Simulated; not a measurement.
# K2PtS2, PBE: a self-consistent calculation at fixed positions

Program: an electronic-structure code (development build), plane waves with its own PAW datasets. The cell is strained, with displaced atoms. It was generated, and needn't be a real material.

## Input

Lengths are in Å, energies in eV and positions fractional. Keys for the starting density, mixing and convergence are left out.

```yaml
crystal:
  lattice:
    - [-0.097731, 0.012818, 3.755731]
    - [4.833423, -3.509931, 1.737685]
    - [4.855593, 3.409929, -1.992767]
  atoms:
    - { symbol: K, position: [0.497527, 0.708622, 0.722952] }
    - { symbol: K, position: [0.533259, 0.282783, 0.308803] }
    - { symbol: Pt, position: [0.025301, 0.985099, 0.018071] }
    - { symbol: S, position: [0.735819, 0.787343, 0.183041] }
    - { symbol: S, position: [0.260707, 0.243123, 0.779273] }
kpoints:
  mp_grid: { grid: [5, 3, 3], shift: [0.5, 0.5, 0.0] }
magnetization:
  spin_polarized: false
scf:
  occupations: { method: fermi_dirac, width: 0.0206 }
  lower_state_search: "off"
hamiltonian:
  pseudopotentials: { kind: paw }
  xc: pbe
basis:
  ecutwfc: 420
```

## Result

- Free energy: -17406.7438 eV per cell, -3481.3488 eV per atom (its zero depends on the PAW datasets)
- Energy extrapolated to zero smearing: -17406.7438 eV per cell
- Valence electrons: 48
- k-points at the start of the run: 23
- Spin: not polarised

Electrons near each atom are the smooth valence density's integral over a sphere (radii in Å: K 1.40, Pt 1.40, S 1.32). The spheres may overlap, only waves up to 11 Å⁻¹ are summed, and the values aren't ionic charges.

| Atom | Electrons |
|---|---|
| K 1 | 7.87 |
| K 2 | 7.85 |
| Pt 3 | 17.17 |
| S 4 | 5.62 |
| S 5 | 5.28 |

Long-wave Fourier components of the smooth valence density, as the integral over the cell of the density times exp(-iG·r), in electrons:

| h k l | d, Å | Re | Im |
|---|---|---|---|
| 0 1 0 | 5.692 | 13.4 | 1.22 |
| 0 0 1 | 5.580 | 14.3 | -1.00 |
| 0 1 1 | 4.839 | 11.4 | 0.78 |
| 1 0 -1 | 3.561 | 7.60 | 0.18 |
| 0 1 -1 | 3.466 | 17.3 | 5.23 |
| 1 1 0 | 3.438 | 9.42 | -0.51 |
| 1 0 0 | 3.308 | 0.45 | -0.84 |
| 1 1 -1 | 3.291 | -1.17 | 0.67 |
| 0 2 1 | 2.948 | 17.0 | 0.53 |
| 0 1 2 | 2.901 | 19.0 | -2.26 |
| 0 2 0 | 2.846 | -3.02 | 2.33 |
| 1 -1 -1 | 2.805 | 19.4 | -1.62 |
| 0 0 2 | 2.790 | -1.79 | -1.54 |
| 1 0 -2 | 2.768 | 16.3 | 2.04 |

This state isn't known to be the ground state.
